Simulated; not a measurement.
# Ba2I2Sb2F2, r2SCAN: a self-consistent calculation at fixed positions

Program: an electronic-structure code (development build), plane waves with its own PAW datasets. The cell is a known structure type with other elements put in, then strained and with its atoms displaced. It was generated, and needn't be a real material.

## Input

Lengths are in Å, energies in eV and positions fractional. Keys for the starting density, mixing and convergence are left out.

```yaml
crystal:
  lattice:
    - [4.913467, 0.041431, 0.03655]
    - [0.041431, 4.877148, -0.006209]
    - [0.077742, -0.013207, 10.44574]
  atoms:
    - { symbol: Ba, position: [0.283638, 0.2016, 0.357096] }
    - { symbol: Ba, position: [0.747323, 0.721752, 0.64244] }
    - { symbol: I, position: [0.27885, 0.762921, 0.989739] }
    - { symbol: I, position: [0.719773, 0.262746, 0.999921] }
    - { symbol: Sb, position: [0.224695, 0.256094, 0.827975] }
    - { symbol: Sb, position: [0.768922, 0.746218, 0.201621] }
    - { symbol: F, position: [0.229388, 0.742709, 0.512322] }
    - { symbol: F, position: [0.741519, 0.270758, 0.488682] }
kpoints:
  mp_grid: { grid: [4, 4, 2], shift: [0.5, 0.5, 0.5] }
magnetization:
  spin_polarized: false
scf:
  occupations: { method: methfessel_paxton, width: 0.0108 }
  lower_state_search: "off"
hamiltonian:
  pseudopotentials: { kind: paw }
  xc: r2scan
basis:
  ecutwfc: 500
```

## Result

- Free energy: -41607.4607 eV per cell, -5200.9326 eV per atom (its zero depends on the PAW datasets)
- Energy extrapolated to zero smearing: -41607.4607 eV per cell
- Valence electrons: 98
- k-points at the start of the run: 16
- Spin: not polarised

Electrons near each atom are the smooth valence density's integral over a sphere (radii in Å: Ba 1.40, I 1.40, Sb 1.40, F 0.96). The spheres may overlap, only waves up to 11 Å⁻¹ are summed, and the values aren't ionic charges.

| Atom | Electrons |
|---|---|
| Ba 1 | 7.28 |
| Ba 2 | 7.27 |
| I 3 | 15.08 |
| I 4 | 15.08 |
| Sb 5 | 13.02 |
| Sb 6 | 13.01 |
| F 7 | 6.69 |
| F 8 | 6.69 |

Long-wave Fourier components of the smooth valence density, as its integral over the cell times exp(-iG·r), in electrons:

| h k l | d, Å | Re | Im |
|---|---|---|---|
| 0 0 1 | 10.445 | 18.4 | -0.04 |
| 0 0 2 | 5.222 | 21.0 | 4.98 |
| 1 0 0 | 4.912 | -2.60 | 0.37 |
| 0 1 0 | 4.877 | -1.13 | 0.35 |
| 1 0 1 | 4.471 | 10.6 | -0.87 |
| 0 1 -1 | 4.423 | -10.3 | 0.04 |
| 1 0 -1 | 4.420 | -17.1 | -3.08 |
| 0 1 1 | 4.414 | 11.1 | -4.22 |
| 1 0 2 | 3.605 | 17.0 | -3.24 |
| 0 1 -2 | 3.569 | -23.6 | -4.61 |
| 0 1 2 | 3.559 | 22.0 | -0.82 |
| 1 0 -2 | 3.552 | -27.6 | -1.84 |
| 1 1 0 | 3.491 | 5.88 | -2.65 |
| 0 0 3 | 3.482 | 0.95 | 7.47 |

This state isn't known to be the ground state.
